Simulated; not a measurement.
# La7I14, r2SCAN: a self-consistent calculation at fixed positions

Program: an electronic-structure code (development build), plane waves with its own PAW datasets. The cell is a slab in vacuum. It was generated, and needn't be a real material.

## Input

Lengths are in Å, energies in eV and positions fractional. Keys for the starting density, mixing and convergence are left out.

```yaml
crystal:
  lattice:
    - [7.869634, 0.0, 0.0]
    - [1.125816, -3.762918, 0.0]
    - [0.0, 0.0, 34.16506]
  atoms:
    - { symbol: La, position: [0.02478, 0.964363, 0.020709] }
    - { symbol: La, position: [0.861194, 0.094702, 0.13347] }
    - { symbol: La, position: [0.739342, 0.122935, 0.241548] }
    - { symbol: La, position: [0.629499, 0.195289, 0.351914] }
    - { symbol: La, position: [0.476987, 0.293483, 0.468977] }
    - { symbol: La, position: [0.391515, 0.389421, 0.580311] }
    - { symbol: La, position: [0.259667, 0.42415, 0.690697] }
    - { symbol: I, position: [0.147083, 0.460179, 0.091976] }
    - { symbol: I, position: [0.043501, 0.498501, 0.200702] }
    - { symbol: I, position: [0.930777, 0.543387, 0.316561] }
    - { symbol: I, position: [0.828884, 0.57238, 0.429145] }
    - { symbol: I, position: [0.705095, 0.70237, 0.546086] }
    - { symbol: I, position: [0.578333, 0.774443, 0.652727] }
    - { symbol: I, position: [0.461346, 0.842839, 0.76352] }
    - { symbol: I, position: [0.673648, 0.68641, 0.05661] }
    - { symbol: I, position: [0.550153, 0.757138, 0.167277] }
    - { symbol: I, position: [0.433926, 0.798647, 0.28405] }
    - { symbol: I, position: [0.318141, 0.887818, 0.394216] }
    - { symbol: I, position: [0.176645, 0.92431, 0.508236] }
    - { symbol: I, position: [0.060216, 0.056475, 0.618933] }
    - { symbol: I, position: [0.929379, 0.145378, 0.741827] }
kpoints:
  mp_grid: { grid: [3, 5, 1], shift: [0.5, 0.5, 0.0] }
magnetization:
  spin_polarized: false
scf:
  occupations: { method: fermi_dirac }
  lower_state_search: "off"
hamiltonian:
  pseudopotentials: { kind: paw }
  xc: r2scan
basis:
  ecutwfc: 500
```

## Result

- Free energy: -149274.8900 eV per cell, -7108.3281 eV per atom (its zero depends on the PAW datasets)
- Energy extrapolated to zero smearing: -149274.7127 eV per cell
- Valence electrons: 315
- k-points at the start of the run: 8
- Spin: not polarised

Electrons near each atom are the smooth valence density's integral over a sphere (radii in Å: La 1.40, I 1.40). The spheres may overlap, only waves up to 11 Å⁻¹ are summed, and the values aren't ionic charges.

| Atom | Electrons |
|---|---|
| La 1 | 8.16 |
| La 2 | 8.21 |
| La 3 | 8.18 |
| La 4 | 8.16 |
| La 5 | 8.14 |
| La 6 | 8.16 |
| La 7 | 8.04 |
| I 8 | 15.18 |
| I 9 | 15.16 |
| I 10 | 15.15 |
| I 11 | 15.11 |
| I 12 | 15.12 |
| I 13 | 15.12 |
| I 14 | 15.06 |
| I 15 | 15.11 |
| I 16 | 15.15 |
| I 17 | 15.15 |
| I 18 | 15.14 |
| I 19 | 15.14 |
| I 20 | 15.12 |
| I 21 | 15.04 |

Long-wave Fourier components of the smooth valence density, as its integral over the cell times exp(-iG·r), in electrons:

| h k l | d, Å | Re | Im |
|---|---|---|---|
| 0 0 1 | 34.165 | -62.2 | -46.6 |
| 0 0 2 | 17.082 | -18.5 | -60.0 |
| 0 0 3 | 11.388 | 10.4 | -36.4 |
| 0 0 4 | 8.541 | 8.76 | -14.1 |
| 1 0 0 | 7.539 | -3.10 | 12.7 |
| 1 0 1 | 7.362 | 34.3 | 1.71 |
| 1 0 -1 | 7.362 | 1.24 | 16.7 |
| 1 0 2 | 6.897 | 9.21 | -15.0 |
| 1 0 -2 | 6.897 | 8.22 | 5.69 |
| 0 0 5 | 6.833 | -0.60 | 6.78 |
| 1 0 3 | 6.287 | 1.04 | -1.28 |
| 1 0 -3 | 6.287 | 0.79 | 4.95 |
| 0 0 6 | 5.694 | -17.1 | -3.90 |
| 1 0 4 | 5.652 | 7.09 | 4.54 |

This state isn't known to be the ground state.
